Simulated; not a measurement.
# Ge3S4, r2SCAN: a self-consistent calculation at fixed positions

Program: an electronic-structure code (development build), plane waves with its own PAW datasets. The cell is a crystal's, with a point defect. It was generated, and needn't be a real material.

## Input

Lengths are in Å, energies in eV and positions fractional. Keys for the starting density, mixing and convergence are left out.

```yaml
crystal:
  lattice:
    - [10.788614, -0.09015, 0.124658]
    - [-0.03135, 3.807077, 0.020835]
    - [0.051161, 0.024589, 4.370514]
  atoms:
    - { symbol: Ge, position: [0.882941, 0.761007, 0.878173] }
    - { symbol: Ge, position: [0.127573, 0.221063, 0.120839] }
    - { symbol: Ge, position: [0.369403, 0.739619, 0.643329] }
    - { symbol: S, position: [0.851363, 0.270935, 0.481919] }
    - { symbol: S, position: [0.657683, 0.756141, 0.001753] }
    - { symbol: S, position: [0.346043, 0.251389, 0.027112] }
    - { symbol: S, position: [0.149218, 0.727559, 0.494721] }
kpoints:
  mp_grid: { grid: [2, 5, 4], shift: [0.5, 0.0, 0.5] }
magnetization:
  spin_polarized: false
scf:
  occupations: { method: fermi_dirac, width: 0.0366 }
  lower_state_search: "off"
hamiltonian:
  pseudopotentials: { kind: paw }
  xc: r2scan
basis:
  ecutwfc: 500
```

## Result

- Free energy: -16530.6897 eV per cell, -2361.5271 eV per atom (its zero depends on the PAW datasets)
- Energy extrapolated to zero smearing: -16530.6735 eV per cell
- Valence electrons: 66
- k-points at the start of the run: 20
- Spin: not polarised

Electrons near each atom are the smooth valence density's integral over a sphere (radii in Å: Ge 1.40, S 1.32). The spheres may overlap, only waves up to 11 Å⁻¹ are summed, and the values aren't ionic charges.

| Atom | Electrons |
|---|---|
| Ge 1 | 12.49 |
| Ge 2 | 12.65 |
| Ge 3 | 12.55 |
| S 4 | 5.04 |
| S 5 | 4.92 |
| S 6 | 5.29 |
| S 7 | 5.28 |

Long-wave Fourier components of the smooth valence density, as its integral over the cell times exp(-iG·r), in electrons:

| h k l | d, Å | Re | Im |
|---|---|---|---|
| 1 0 0 | 10.785 | 10.5 | -10.3 |
| 2 0 0 | 5.393 | -6.23 | 11.9 |
| 0 0 1 | 4.369 | 9.23 | 7.57 |
| 1 0 1 | 4.083 | 2.95 | -0.76 |
| 1 0 -1 | 4.017 | 12.0 | 9.98 |
| 0 1 0 | 3.807 | 1.13 | 10.8 |
| 1 -1 0 | 3.609 | 8.69 | 6.27 |
| 3 0 0 | 3.595 | -5.44 | -5.42 |
| 1 1 0 | 3.571 | -5.22 | -6.67 |
| 2 0 1 | 3.434 | -20.9 | -5.62 |
| 2 0 -1 | 3.357 | 21.6 | -6.94 |
| 2 -1 0 | 3.135 | 19.0 | -2.28 |
| 2 1 0 | 3.086 | -18.5 | -1.35 |
| 0 1 1 | 2.886 | -17.8 | -7.13 |

This state isn't known to be the ground state.
